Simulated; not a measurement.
# YbGe2Pd2, PBE +U: a self-consistent calculation at fixed positions

Program: an electronic-structure code (development build), plane waves with its own PAW datasets. The cell matches entry 1540945 of the Crystallography Open Database, at 1.012 times its volume per atom.

## Input

Lengths are in Å, energies in eV and positions fractional. Keys for the starting density, mixing and convergence are left out.

```yaml
crystal:
  lattice:
    - [-2.1503707, 2.1503707, 5.01992422]
    - [2.1503707, -2.1503707, 5.01992422]
    - [2.1503707, 2.1503707, -5.01992422]
  atoms:
    - { symbol: Yb, position: [0.0, 0.0, 0.0] }
    - { symbol: Ge, position: [0.375, 0.375, 0.0] }
    - { symbol: Ge, position: [0.625, 0.625, 0.0] }
    - { symbol: Pd, position: [0.75, 0.25, 0.5] }
    - { symbol: Pd, position: [0.25, 0.75, 0.5] }
kpoints:
  mp_grid: { grid: [5, 5, 6], shift: [0.5, 0.5, 0.0] }
magnetization:
  spin_polarized: true
scf:
  occupations: { method: gaussian, width: 0.1938 }
hamiltonian:
  pseudopotentials: { kind: paw }
  xc: pbe
  hubbard:
    projectors: all-electron-ortho-atomic
    sites: [{ species: Yb, l: f, u_eff: 4.16 }]
basis:
  ecutwfc: 420
```

## Result

- Free energy: -36333.8673 eV per cell, -7266.7735 eV per atom (its zero depends on the PAW datasets)
- Energy extrapolated to zero smearing: -36333.8383 eV per cell
- Valence electrons: 88
- k-points at the start of the run: 48
- Spin: collinear, with every site's spin moment under 0.01 μB

Electrons near each atom are the smooth valence density's integral over a sphere (radii in Å: Yb 1.40, Ge 1.40, Pd 1.40). The spheres may overlap, only waves up to 11 Å⁻¹ are summed, and the values aren't ionic charges.

| Atom | Electrons |
|---|---|
| Yb 1 | 22.03 |
| Ge 2 | 13.22 |
| Ge 3 | 13.22 |
| Pd 4 | 17.52 |
| Pd 5 | 17.52 |

Eigenvalues of the Hubbard occupation matrices (spin up; spin down):

- Yb 1 4f: 0.99 0.99 0.99 0.99 0.99 1.00 1.00; 0.99 0.99 0.99 0.99 0.99 1.00 1.00

Long-wave Fourier components of the smooth valence density, as its integral over the cell times exp(-iG·r), in electrons:

| h k l | d, Å | Re | Im |
|---|---|---|---|
| 1 1 -1 | 5.020 | -10.0 | 0.00 |
| 0 1 0 | 3.953 | 3.24 | 0.00 |
| 0 1 -1 | 3.953 | 3.24 | 0.00 |
| 1 0 0 | 3.953 | 3.24 | 0.00 |
| 1 0 -1 | 3.953 | 3.24 | 0.00 |
| 0 0 1 | 3.041 | 12.5 | 0.00 |
| 1 -1 0 | 3.041 | 12.5 | 0.00 |
| 1 2 -2 | 2.641 | 27.8 | 0.00 |
| 1 2 -1 | 2.641 | 27.8 | 0.00 |
| 2 1 -2 | 2.641 | 27.8 | 0.00 |
| 2 1 -1 | 2.641 | 27.8 | 0.00 |
| 0 2 -1 | 2.601 | 35.5 | 0.00 |
| 1 1 0 | 2.601 | 35.5 | 0.00 |
| 1 1 -2 | 2.601 | 35.5 | 0.00 |

This state isn't known to be the ground state.
